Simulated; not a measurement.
# LaH2, HSE06 with spin-orbit coupling: a self-consistent calculation at fixed positions

Program: an electronic-structure code (development build), plane waves with its own PAW datasets. The cell is a known structure type with other elements put in, then strained and with its atoms displaced. It was generated, and needn't be a real material.

## Input

Lengths are in Å, energies in eV and positions fractional. Keys for the starting density, mixing and convergence are left out.

```yaml
crystal:
  lattice:
    - [0.021972, 2.712426, 2.766101]
    - [2.752984, -0.028505, 2.816578]
    - [2.724674, 2.734593, -0.000194]
  atoms:
    - { symbol: La, position: [0.032362, 0.988496, 0.98318] }
    - { symbol: H, position: [0.268594, 0.258522, 0.214548] }
    - { symbol: H, position: [0.755497, 0.764055, 0.770638] }
kpoints:
  mp_grid: { grid: [4, 3, 3], shift: [0, 0, 0] }
magnetization:
  noncollinear: true
  spin_orbit: true
scf:
  occupations: { method: cold, width: 0.0158 }
hamiltonian:
  pseudopotentials: { kind: paw_fr }
  xc: hse06
basis:
  ecutwfc: 420
```

## Result

The hybrid ran on the mesh above. Its free energy and density were then corrected to a 6×6×6 mesh, by adding the change that a PBE run showed between the two meshes.

- Free energy: -6286.8560 eV per cell, -2095.6187 eV per atom (its zero depends on the PAW datasets)
- Valence electrons: 13
- k-points at the start of the run: 19
- Spin: spinor wavefunctions, with every site's spin moment under 0.01 μB

Electrons near each atom are the smooth valence density's integral over a sphere (radii in Å: La 1.40, H 0.66). The spheres may overlap, only waves up to 11 Å⁻¹ are summed, and the values aren't ionic charges.

| Atom | Electrons |
|---|---|
| La 1 | 8.19 |
| H 2 | 0.69 |
| H 3 | 0.70 |

Long-wave Fourier components of the smooth valence density, as its integral over the cell times exp(-iG·r), in electrons:

| h k l | d, Å | Re | Im |
|---|---|---|---|
| 0 1 0 | 3.219 | 4.45 | 0.31 |
| 0 0 1 | 3.175 | 4.60 | 0.47 |
| 1 1 1 | 3.175 | 4.08 | -0.09 |
| 1 0 0 | 3.142 | 4.10 | -0.84 |
| 1 1 0 | 2.791 | 2.03 | -0.24 |
| 1 0 1 | 2.737 | 1.94 | -0.29 |
| 0 1 1 | 2.728 | 1.90 | 0.64 |
| 0 1 -1 | 1.972 | 2.33 | -0.16 |
| 1 2 1 | 1.969 | 2.31 | -0.10 |
| 2 1 1 | 1.937 | 2.16 | -0.45 |
| 1 -1 0 | 1.934 | 2.16 | -0.34 |
| 1 0 -1 | 1.933 | 2.11 | -0.49 |
| 1 1 2 | 1.930 | 2.14 | 0.05 |
| 1 2 0 | 1.694 | 0.59 | -0.04 |

This state isn't known to be the ground state.
